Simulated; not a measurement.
# SeLu, LDA: a self-consistent calculation at fixed positions

Program: an electronic-structure code (development build), plane waves with its own PAW datasets. The cell is a known structure type with other elements put in, then strained and with its atoms displaced. It was generated, and needn't be a real material.

## Input

Lengths are in Å, energies in eV and positions fractional. Keys for the starting density, mixing and convergence are left out.

```yaml
crystal:
  lattice:
    - [-0.001295, 2.892736, 2.885907]
    - [2.889831, -0.008204, 2.892816]
    - [2.883015, 2.89283, -0.001388]
  atoms:
    - { symbol: Se, position: [0.536505, 0.504512, 0.418982] }
    - { symbol: Lu, position: [0.990236, 0.018179, 0.955655] }
kpoints:
  mp_grid: { grid: [5, 5, 5], shift: [0.0, 0.5, 0.0] }
magnetization:
  spin_polarized: false
scf:
  occupations: { method: fermi_dirac }
  lower_state_search: "off"
hamiltonian:
  pseudopotentials: { kind: paw }
  xc: lda
basis:
  ecutwfc: 420
```

## Result

- Free energy: -19879.2896 eV per cell, -9939.6448 eV per atom (its zero depends on the PAW datasets)
- Energy extrapolated to zero smearing: -19879.2682 eV per cell
- Valence electrons: 41
- k-points at the start of the run: 63
- Spin: not polarised

Electrons near each atom are the smooth valence density's integral over a sphere (radii in Å: Se 1.40, Lu 1.40). The spheres may overlap, only waves up to 11 Å⁻¹ are summed, and the values aren't ionic charges.

| Atom | Electrons |
|---|---|
| Se 1 | 15.14 |
| Lu 2 | 22.85 |

Long-wave Fourier components of the smooth valence density, as its integral over the cell times exp(-iG·r), in electrons:

| h k l | d, Å | Re | Im |
|---|---|---|---|
| 0 1 0 | 3.347 | 6.44 | -1.76 |
| 0 0 1 | 3.337 | 7.33 | -0.70 |
| 1 0 0 | 3.336 | 6.82 | 3.79 |
| 1 1 1 | 3.334 | 6.44 | 1.17 |
| 1 0 1 | 2.897 | 26.1 | 8.54 |
| 1 1 0 | 2.890 | 27.0 | -3.58 |
| 0 1 1 | 2.887 | 25.9 | 7.63 |
| 0 1 -1 | 2.049 | 18.7 | -9.01 |
| 1 -1 0 | 2.048 | 20.5 | 0.65 |
| 1 2 1 | 2.045 | 20.5 | 3.19 |
| 2 1 1 | 2.043 | 20.3 | 3.80 |
| 1 1 2 | 2.042 | 17.0 | 11.7 |
| 1 0 -1 | 2.041 | 18.4 | -8.12 |
| 1 -1 1 | 1.749 | 3.28 | 2.69 |

This state isn't known to be the ground state.
